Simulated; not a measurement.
# Sr6Ru2N6, a composed functional +U: a self-consistent calculation at fixed positions

Program: an electronic-structure code (development build), plane waves with its own PAW datasets. The cell is a known structure type with other elements put in, then strained and with its atoms displaced. It was generated, and needn't be a real material.

## Input

Lengths are in Å, energies in eV and positions fractional. Keys for the starting density, mixing and convergence are left out.

```yaml
crystal:
  lattice:
    - [7.601111, 0.141556, 0.151091]
    - [-3.677964, 6.391351, 0.003509]
    - [0.10778, 0.065117, 5.52261]
  atoms:
    - { symbol: Sr, position: [0.358787, 0.280384, 0.253096] }
    - { symbol: Sr, position: [0.079568, 0.354523, 0.745643] }
    - { symbol: Sr, position: [0.720889, 0.070561, 0.25064] }
    - { symbol: Sr, position: [0.647097, 0.716769, 0.746418] }
    - { symbol: Sr, position: [0.927696, 0.647014, 0.247476] }
    - { symbol: Sr, position: [0.282536, 0.933732, 0.749789] }
    - { symbol: Ru, position: [0.334449, 0.66659, 0.250825] }
    - { symbol: Ru, position: [0.665235, 0.335759, 0.745901] }
    - { symbol: "N", position: [0.089737, 0.39528, 0.250305] }
    - { symbol: "N", position: [0.689492, 0.087414, 0.747421] }
    - { symbol: "N", position: [0.603931, 0.693598, 0.249677] }
    - { symbol: "N", position: [0.90261, 0.593966, 0.746099] }
    - { symbol: "N", position: [0.30687, 0.906215, 0.253812] }
    - { symbol: "N", position: [0.401688, 0.314184, 0.744103] }
kpoints:
  mp_grid: { grid: [3, 3, 3], shift: [0.5, 0.0, 0.0] }
magnetization:
  spin_polarized: false
scf:
  occupations: { method: fermi_dirac }
  lower_state_search: "off"
hamiltonian:
  pseudopotentials: { kind: paw }
  xc: { exchange: r2scan, correlation: pbe }
  hubbard:
    projectors: all-electron-ortho-atomic
    sites: [{ species: Ru, l: d, u_eff: 1.1 }]
basis:
  ecutwfc: 500
```

## Result

- Free energy: -35423.6248 eV per cell, -2530.2589 eV per atom (its zero depends on the PAW datasets)
- Energy extrapolated to zero smearing: -35423.4417 eV per cell
- Valence electrons: 122
- k-points at the start of the run: 14
- Spin: not polarised

Electrons near each atom are the smooth valence density's integral over a sphere (radii in Å: Sr 1.40, Ru 1.40, N 1.02). The spheres may overlap, only waves up to 11 Å⁻¹ are summed, and the values aren't ionic charges.

| Atom | Electrons |
|---|---|
| Sr 1 | 8.13 |
| Sr 2 | 8.10 |
| Sr 3 | 8.13 |
| Sr 4 | 8.15 |
| Sr 5 | 8.11 |
| Sr 6 | 8.12 |
| Ru 7 | 15.69 |
| Ru 8 | 15.77 |
| N 9 | 4.80 |
| N 10 | 4.82 |
| N 11 | 4.82 |
| N 12 | 4.85 |
| N 13 | 4.86 |
| N 14 | 4.85 |

Eigenvalues of the Hubbard occupation matrices (for one spin):

- Ru 7 4d: 0.53 0.53 0.81 0.82 0.84
- Ru 8 4d: 0.53 0.54 0.78 0.82 0.85

Long-wave Fourier components of the smooth valence density, as its integral over the cell times exp(-iG·r), in electrons:

| h k l | d, Å | Re | Im |
|---|---|---|---|
| 1 0 0 | 6.654 | -16.5 | 0.18 |
| 0 1 0 | 6.457 | -16.0 | -0.11 |
| 1 -1 0 | 6.442 | -14.6 | -0.27 |
| 0 0 1 | 5.518 | -1.34 | -0.03 |
| 1 0 1 | 4.346 | -20.1 | -0.48 |
| 0 1 1 | 4.243 | 21.1 | 0.01 |
| 1 -1 1 | 4.236 | 20.8 | 0.72 |
| 1 0 -1 | 4.155 | 20.4 | 0.38 |
| 0 1 -1 | 4.148 | -20.4 | 0.99 |
| 1 -1 -1 | 4.147 | -20.6 | -0.46 |
| 1 1 0 | 3.806 | -1.58 | -0.18 |
| 2 -1 0 | 3.796 | -1.09 | 0.76 |
| 1 -2 0 | 3.687 | -1.28 | 0.55 |
| 2 0 0 | 3.327 | -16.9 | -0.10 |

This state isn't known to be the ground state.
